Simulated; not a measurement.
# YIrO2, a composed functional: a self-consistent calculation at fixed positions

Program: an electronic-structure code (development build), plane waves with its own PAW datasets. The cell is a known structure type with other elements put in, at an estimated volume. It was generated, and needn't be a real material.

## Input

Lengths are in Å, energies in eV and positions fractional. Keys for the starting density, mixing and convergence are left out.

```yaml
crystal:
  lattice:
    - [1.60356, 2.777444, 0.0]
    - [-1.60356, 2.777444, 0.0]
    - [0.0, -1.851629, 5.3353]
  atoms:
    - { symbol: "Y", position: [0.5, 0.5, 0.5] }
    - { symbol: Ir, position: [0.0, 0.0, 0.0], spin: 1.0 }
    - { symbol: O, position: [0.2592, 0.2592, 0.7776] }
    - { symbol: O, position: [0.7408, 0.7408, 0.2224] }
kpoints:
  mp_grid: { grid: [7, 7, 4], shift: [0, 0, 0] }
magnetization:
  spin_polarized: true
scf:
  occupations: { method: cold, width: 0.0197 }
hamiltonian:
  pseudopotentials: { kind: paw }
  xc:
    exchange: pbe
    correlation: pbe
    exx: { coeff: 0.483, omega: 0.312 }
basis:
  ecutwfc: 420
```

## Result

- Free energy: -16924.9282 eV per cell, -4231.2320 eV per atom (its zero depends on the PAW datasets)
- Energy extrapolated to zero smearing: -16924.9282 eV per cell
- Valence electrons: 40
- k-points at the start of the run: 60
- Spin: collinear
- Total spin moment of the cell: about 2.0 μB

Electrons near each atom are the smooth valence density's integral over a sphere (radii in Å: Y 1.40, Ir 1.40, O 0.95). The spheres may overlap, only waves up to 11 Å⁻¹ are summed, and the values aren't ionic charges. The spin moments are the program's own, from other spheres that don't overlap.

| Atom | Electrons | Spin moment, μB |
|---|---|---|
| Y 1 | 9.02 | 0.05 |
| Ir 2 | 16.08 | 1.28 |
| O 3 | 5.79 | 0.12 |
| O 4 | 5.79 | 0.12 |

Long-wave Fourier components of the smooth valence density, as its integral over the cell times exp(-iG·r), in electrons:

| h k l | d, Å | Re | Im |
|---|---|---|---|
| 0 0 1 | 5.335 | 7.87 | 0.00 |
| 1 0 0 | 2.737 | 4.01 | 0.00 |
| 0 1 0 | 2.737 | 4.01 | 0.00 |
| 1 1 -1 | 2.737 | 4.01 | 0.00 |
| 0 0 2 | 2.668 | 5.52 | 0.00 |
| 1 0 -1 | 2.624 | 5.06 | 0.00 |
| 0 1 -1 | 2.624 | 5.06 | 0.00 |
| 1 1 0 | 2.624 | 5.06 | 0.00 |
| 1 0 1 | 2.282 | 17.8 | 0.00 |
| 0 1 1 | 2.282 | 17.8 | 0.00 |
| 1 1 -2 | 2.282 | 17.8 | 0.00 |
| 1 0 -2 | 2.098 | 1.50 | 0.00 |
| 0 1 -2 | 2.098 | 1.50 | 0.00 |
| 1 1 1 | 2.098 | 1.50 | 0.00 |

This state isn't known to be the ground state.
